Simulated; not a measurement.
# SbO3GaVF3K, r2SCAN: a self-consistent calculation at fixed positions

Program: an electronic-structure code (development build), plane waves with its own PAW datasets. The cell is a stack of two films. It was generated, and needn't be a real material.

## Input

Lengths are in Å, energies in eV and positions fractional. Keys for the starting density, mixing and convergence are left out.

```yaml
crystal:
  lattice:
    - [3.96022, -0.000479, 0.000332]
    - [0.000481, -3.974201, -0.002108]
    - [0.000702, 0.004431, 8.350228]
  atoms:
    - { symbol: Sb, position: [0.948775, 0.685586, 0.335349] }
    - { symbol: O, position: [0.461369, 0.716391, 0.096494] }
    - { symbol: O, position: [0.411335, 0.238002, 0.311022] }
    - { symbol: O, position: [0.927172, 0.194248, 0.129897] }
    - { symbol: Ga, position: [0.467902, 0.296505, 0.113467] }
    - { symbol: V, position: [0.334125, 0.17147, 0.643476] }
    - { symbol: F, position: [0.860238, 0.120294, 0.637231] }
    - { symbol: F, position: [0.381661, 0.065756, 0.889091] }
    - { symbol: F, position: [0.337074, 0.637707, 0.649159] }
    - { symbol: K, position: [0.804267, 0.620797, 0.865073] }
kpoints:
  mp_grid: { grid: [5, 5, 2], shift: [0.5, 0.5, 0.0] }
magnetization:
  spin_polarized: false
scf:
  occupations: { method: fermi_dirac }
  lower_state_search: "off"
hamiltonian:
  pseudopotentials: { kind: paw }
  xc: r2scan
basis:
  ecutwfc: 500
```

## Result

- Free energy: -18882.5178 eV per cell, -1888.2518 eV per atom (its zero depends on the PAW datasets)
- Energy extrapolated to zero smearing: -18882.3984 eV per cell
- Valence electrons: 89
- k-points at the start of the run: 26
- Spin: not polarised

Electrons near each atom are the smooth valence density's integral over a sphere (radii in Å: Sb 1.40, O 0.95, Ga 1.40, V 1.40, F 0.96, K 1.40). The spheres may overlap, only waves up to 11 Å⁻¹ are summed, and the values aren't ionic charges.

| Atom | Electrons |
|---|---|
| Sb 1 | 12.57 |
| O 2 | 5.77 |
| O 3 | 5.71 |
| O 4 | 5.64 |
| Ga 5 | 14.07 |
| V 6 | 12.53 |
| F 7 | 6.78 |
| F 8 | 6.75 |
| F 9 | 6.79 |
| K 10 | 7.98 |

Long-wave Fourier components of the smooth valence density, as its integral over the cell times exp(-iG·r), in electrons:

| h k l | d, Å | Re | Im |
|---|---|---|---|
| 0 0 1 | 8.350 | 3.64 | -2.22 |
| 0 0 2 | 4.175 | -10.7 | -16.5 |
| 0 1 0 | 3.974 | 0.19 | -11.2 |
| 1 0 0 | 3.960 | -11.4 | -7.58 |
| 0 1 -1 | 3.590 | -2.71 | -11.3 |
| 0 1 1 | 3.587 | -1.03 | 4.96 |
| 1 0 1 | 3.578 | -5.94 | 0.99 |
| 1 0 -1 | 3.578 | -16.4 | 6.92 |
| 0 1 -2 | 2.880 | 21.5 | 3.95 |
| 0 1 2 | 2.877 | -18.5 | -3.36 |
| 1 0 2 | 2.873 | -13.2 | 14.7 |
| 1 0 -2 | 2.873 | 5.84 | -13.2 |
| 1 1 0 | 2.806 | -8.86 | 9.28 |
| 1 -1 0 | 2.805 | 6.83 | -16.7 |

This state isn't known to be the ground state.
